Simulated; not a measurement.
# N2Ba4H2Si2As2Ta2, a composed functional: a self-consistent calculation at fixed positions

Program: an electronic-structure code (development build), plane waves with its own PAW datasets. The cell is a stack of two films. It was generated, and needn't be a real material.

## Input

Lengths are in Å, energies in eV and positions fractional. Keys for the starting density, mixing and convergence are left out.

```yaml
crystal:
  lattice:
    - [7.620977, 0.050522, 0.003238]
    - [0.025223, 3.860826, -0.011151]
    - [0.004778, -0.032963, 11.29664]
  atoms:
    - { symbol: "N", position: [0.787156, 0.440596, 0.092767] }
    - { symbol: "N", position: [0.694145, 0.93194, 0.355183] }
    - { symbol: Ba, position: [0.941951, 0.018098, 0.213062] }
    - { symbol: Ba, position: [0.779161, 0.496541, 0.511205] }
    - { symbol: Ba, position: [0.526186, 0.469841, 0.242747] }
    - { symbol: Ba, position: [0.365696, 0.969726, 0.524701] }
    - { symbol: H, position: [0.321963, 0.075876, 0.087847] }
    - { symbol: H, position: [0.136105, 0.593185, 0.378554] }
    - { symbol: Si, position: [0.922231, 0.727857, 0.719374] }
    - { symbol: Si, position: [0.885793, 0.149686, 0.886286] }
    - { symbol: As, position: [0.508867, 0.087542, 0.710726] }
    - { symbol: As, position: [0.32952, 0.625811, 0.890167] }
    - { symbol: Ta, position: [0.180789, 0.206325, 0.737522] }
    - { symbol: Ta, position: [0.695054, 0.731442, 0.87894] }
kpoints:
  mp_grid: { grid: [3, 5, 2], shift: [0.0, 0.5, 0.5] }
magnetization:
  spin_polarized: false
scf:
  occupations: { method: fermi_dirac }
  lower_state_search: "off"
hamiltonian:
  pseudopotentials: { kind: paw }
  xc: { exchange: r2scan, correlation: pbesol }
basis:
  ecutwfc: 500
```

## Result

- Free energy: -55633.4891 eV per cell, -3973.8206 eV per atom (its zero depends on the PAW datasets)
- Energy extrapolated to zero smearing: -55633.3791 eV per cell
- Valence electrons: 116
- k-points at the start of the run: 15
- Spin: not polarised

Electrons near each atom are the smooth valence density's integral over a sphere (radii in Å: N 1.02, Ba 1.40, H 0.66, Si 1.40, As 1.40, Ta 1.40). The spheres may overlap, only waves up to 11 Å⁻¹ are summed, and the values aren't ionic charges.

| Atom | Electrons |
|---|---|
| N 1 | 4.57 |
| N 2 | 4.76 |
| Ba 3 | 7.48 |
| Ba 4 | 7.50 |
| Ba 5 | 7.45 |
| Ba 6 | 7.68 |
| H 7 | 0.56 |
| H 8 | 0.60 |
| Si 9 | 3.52 |
| Si 10 | 3.65 |
| As 11 | 14.45 |
| As 12 | 13.88 |
| Ta 13 | 11.11 |
| Ta 14 | 11.23 |

Long-wave Fourier components of the smooth valence density, as its integral over the cell times exp(-iG·r), in electrons:

| h k l | d, Å | Re | Im |
|---|---|---|---|
| 0 0 1 | 11.296 | 3.37 | 26.3 |
| 1 0 0 | 7.620 | -18.9 | 6.53 |
| 1 0 1 | 6.320 | 18.7 | -11.0 |
| 1 0 -1 | 6.315 | -13.8 | 10.4 |
| 0 0 2 | 5.648 | -19.8 | 10.5 |
| 1 0 2 | 4.540 | 2.97 | -0.83 |
| 1 0 -2 | 4.536 | 2.87 | 9.16 |
| 0 1 0 | 3.861 | 4.08 | 2.41 |
| 2 0 0 | 3.810 | -9.71 | 7.43 |
| 0 0 3 | 3.765 | -10.3 | 4.06 |
| 0 1 -1 | 3.660 | -13.0 | 2.72 |
| 0 1 1 | 3.647 | -10.4 | 14.5 |
| 2 0 1 | 3.611 | -5.67 | -0.13 |
| 2 0 -1 | 3.609 | -8.55 | 8.90 |

This state isn't known to be the ground state.
